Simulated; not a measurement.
# NEr3In, PBE: a self-consistent calculation at fixed positions

Program: an electronic-structure code (development build), plane waves with its own PAW datasets. The cell matches entry 1533901 of the Crystallography Open Database, at 1.036 times its volume per atom.

## Input

Lengths are in Å, energies in eV and positions fractional. Keys for the starting density, mixing and convergence are left out.

```yaml
crystal:
  lattice:
    - [4.792127, 0.0, 0.0]
    - [0.0, 4.792127, 0.0]
    - [0.0, 0.0, 4.792127]
  atoms:
    - { symbol: "N", position: [0.5, 0.5, 0.5] }
    - { symbol: Er, position: [0.5, 0.5, 0.0] }
    - { symbol: Er, position: [0.0, 0.5, 0.5] }
    - { symbol: Er, position: [0.5, 0.0, 0.5] }
    - { symbol: In, position: [0.0, 0.0, 0.0] }
kpoints:
  mp_grid: { grid: [4, 4, 4], shift: [0.5, 0.5, 0.5] }
magnetization:
  spin_polarized: false
scf:
  occupations: { method: fermi_dirac }
  lower_state_search: "off"
hamiltonian:
  pseudopotentials: { kind: paw }
  xc: pbe
basis:
  ecutwfc: 420
```

## Result

- Free energy: -42244.3888 eV per cell, -8448.8778 eV per atom (its zero depends on the PAW datasets)
- Energy extrapolated to zero smearing: -42243.5754 eV per cell
- Valence electrons: 84
- k-points at the start of the run: 4
- Spin: not polarised

Electrons near each atom are the smooth valence density's integral over a sphere (radii in Å: N 1.02, Er 1.40, In 1.40). The spheres may overlap, only waves up to 11 Å⁻¹ are summed, and the values aren't ionic charges.

| Atom | Electrons |
|---|---|
| N 1 | 4.85 |
| Er 2 | 20.08 |
| Er 3 | 20.08 |
| Er 4 | 20.08 |
| In 5 | 11.55 |

Long-wave Fourier components of the smooth valence density, as its integral over the cell times exp(-iG·r), in electrons:

| h k l | d, Å | Re | Im |
|---|---|---|---|
| 0 0 1 | 4.792 | -12.3 | 0.00 |
| 0 1 0 | 4.792 | -12.3 | 0.00 |
| 1 0 0 | 4.792 | -12.3 | 0.00 |
| 0 1 1 | 3.389 | -3.41 | 0.00 |
| 0 1 -1 | 3.389 | -3.41 | 0.00 |
| 1 0 1 | 3.389 | -3.41 | 0.00 |
| 1 0 -1 | 3.389 | -3.41 | 0.00 |
| 1 1 0 | 3.389 | -3.41 | 0.00 |
| 1 -1 0 | 3.389 | -3.41 | 0.00 |
| 1 1 1 | 2.767 | 45.0 | 0.00 |
| 1 1 -1 | 2.767 | 45.0 | 0.00 |
| 1 -1 1 | 2.767 | 45.0 | 0.00 |
| 1 -1 -1 | 2.767 | 45.0 | 0.00 |
| 0 0 2 | 2.396 | 45.7 | 0.00 |

This state isn't known to be the ground state.
